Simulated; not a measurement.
# NC2H6, B3LYP: a self-consistent calculation at fixed positions

Program: an electronic-structure code (development build), plane waves with its own PAW datasets. The system is an isolated atom, molecule or cluster in a periodic box.

## Input

Lengths are in Å, energies in eV and positions fractional. Keys for the starting density, mixing and convergence are left out.

```yaml
crystal:
  lattice:
    - [12.375308, 0.0, 0.0]
    - [0.0, 11.896235, 0.0]
    - [0.0, 0.0, 13.959403]
  atoms:
    - { symbol: "N", position: [0.54624311, 0.537471487, 0.507270697] }
    - { symbol: C, position: [0.520780376, 0.488173227, 0.411155245] }
    - { symbol: H, position: [0.447592688, 0.425372819, 0.418720944] }
    - { symbol: H, position: [0.508463201, 0.558120752, 0.36250371] }
    - { symbol: H, position: [0.591094214, 0.441490025, 0.392997178] }
    - { symbol: C, position: [0.466349991, 0.500206086, 0.579756267] }
    - { symbol: H, position: [0.408905786, 0.434571121, 0.537327423] }
    - { symbol: H, position: [0.513000633, 0.4556149, 0.63749629] }
    - { symbol: H, position: [0.417846989, 0.574627181, 0.606137983] }
kpoints:
  mp_grid: { grid: [1, 1, 1], shift: [0, 0, 0] }
magnetization:
  spin_polarized: false
scf:
  occupations: { method: fermi_dirac }
hamiltonian:
  pseudopotentials: { kind: paw }
  xc: b3lyp
total_charge: 1
basis:
  ecutwfc: 420
```

## Result

- Free energy: -977.3506 eV per cell, -108.5945 eV per atom (its zero depends on the PAW datasets)
- Valence electrons: 18
- k-points at the start of the run: 1
- Spin: not polarised

Electrons near each atom are the smooth valence density's integral over a sphere (radii in Å: N 1.02, C 1.06, H 0.66). The spheres may overlap, only waves up to 11 Å⁻¹ are summed, and the values aren't ionic charges.

| Atom | Electrons |
|---|---|
| N 1 | 4.76 |
| C 2 | 4.56 |
| H 3 | 0.78 |
| H 4 | 0.83 |
| H 5 | 0.86 |
| C 6 | 4.45 |
| H 7 | 0.75 |
| H 8 | 0.78 |
| H 9 | 0.76 |

Long-wave Fourier components of the smooth valence density, as its integral over the cell times exp(-iG·r), in electrons:

| h k l | d, Å | Re | Im |
|---|---|---|---|
| 0 0 1 | 13.959 | -15.5 | -0.21 |
| 1 0 0 | 12.375 | -16.8 | 0.47 |
| 0 1 0 | 11.896 | -16.9 | 0.24 |
| 1 0 1 | 9.260 | 15.4 | -0.26 |
| 1 0 -1 | 9.260 | 13.4 | -0.72 |
| 0 1 1 | 9.054 | 14.2 | -0.12 |
| 0 1 -1 | 9.054 | 14.9 | -0.48 |
| 1 1 0 | 8.576 | 15.5 | -0.73 |
| 1 -1 0 | 8.576 | 16.1 | -0.24 |
| 1 1 1 | 7.307 | -13.9 | 0.59 |
| 1 1 -1 | 7.307 | -12.5 | 0.98 |
| 1 -1 1 | 7.307 | -15.2 | -0.01 |
| 1 -1 -1 | 7.307 | -12.7 | 0.40 |
| 0 0 2 | 6.980 | 9.34 | 0.13 |

This state isn't known to be the ground state.
